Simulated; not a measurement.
# Ru2AlNb, PBE: a self-consistent calculation at fixed positions

Program: an electronic-structure code (development build), plane waves with its own PAW datasets. The cell matches entry 1523383 of the Crystallography Open Database, at 0.983 times its volume per atom.

## Input

Lengths are in Å, energies in eV and positions fractional. Keys for the starting density, mixing and convergence are left out.

```yaml
crystal:
  lattice:
    - [0.0, 3.050336, 3.050336]
    - [3.050336, 0.0, 3.050336]
    - [3.050336, 3.050336, 0.0]
  atoms:
    - { symbol: Ru, position: [0.25, 0.25, 0.25] }
    - { symbol: Ru, position: [0.75, 0.75, 0.75] }
    - { symbol: Al, position: [0.0, 0.0, 0.0] }
    - { symbol: Nb, position: [0.5, 0.5, 0.5] }
kpoints:
  mp_grid: { grid: [5, 5, 5], shift: [0.0, 0.0, 0.0] }
magnetization:
  spin_polarized: false
scf:
  occupations: { method: fermi_dirac }
  lower_state_search: "off"
hamiltonian:
  pseudopotentials: { kind: paw }
  xc: pbe
basis:
  ecutwfc: 420
```

## Result

- Free energy: -16849.6805 eV per cell, -4212.4201 eV per atom (its zero depends on the PAW datasets)
- Energy extrapolated to zero smearing: -16849.6737 eV per cell
- Valence electrons: 48
- k-points at the start of the run: 10
- Spin: not polarised

Electrons near each atom are the smooth valence density's integral over a sphere (radii in Å: Ru 1.40, Al 1.40, Nb 1.40). The spheres may overlap, only waves up to 11 Å⁻¹ are summed, and the values aren't ionic charges.

| Atom | Electrons |
|---|---|
| Ru 1 | 15.46 |
| Ru 2 | 15.46 |
| Al 3 | 2.61 |
| Nb 4 | 11.66 |

Long-wave Fourier components of the smooth valence density, as its integral over the cell times exp(-iG·r), in electrons:

| h k l | d, Å | Re | Im |
|---|---|---|---|
| 0 1 0 | 3.522 | -7.01 | 0.00 |
| 1 0 0 | 3.522 | -7.01 | 0.00 |
| 1 1 1 | 3.522 | -7.01 | 0.00 |
| 0 0 1 | 3.522 | -7.01 | 0.00 |
| 0 1 1 | 3.050 | -12.2 | 0.00 |
| 1 0 1 | 3.050 | -12.2 | 0.00 |
| 1 1 0 | 3.050 | -12.2 | 0.00 |
| 1 1 2 | 2.157 | 17.1 | 0.00 |
| 1 -1 0 | 2.157 | 17.1 | 0.00 |
| 0 1 -1 | 2.157 | 17.1 | 0.00 |
| 1 0 -1 | 2.157 | 17.1 | 0.00 |
| 1 2 1 | 2.157 | 17.1 | 0.00 |
| 2 1 1 | 2.157 | 17.1 | 0.00 |
| 0 2 1 | 1.839 | -3.25 | 0.00 |

This state isn't known to be the ground state.
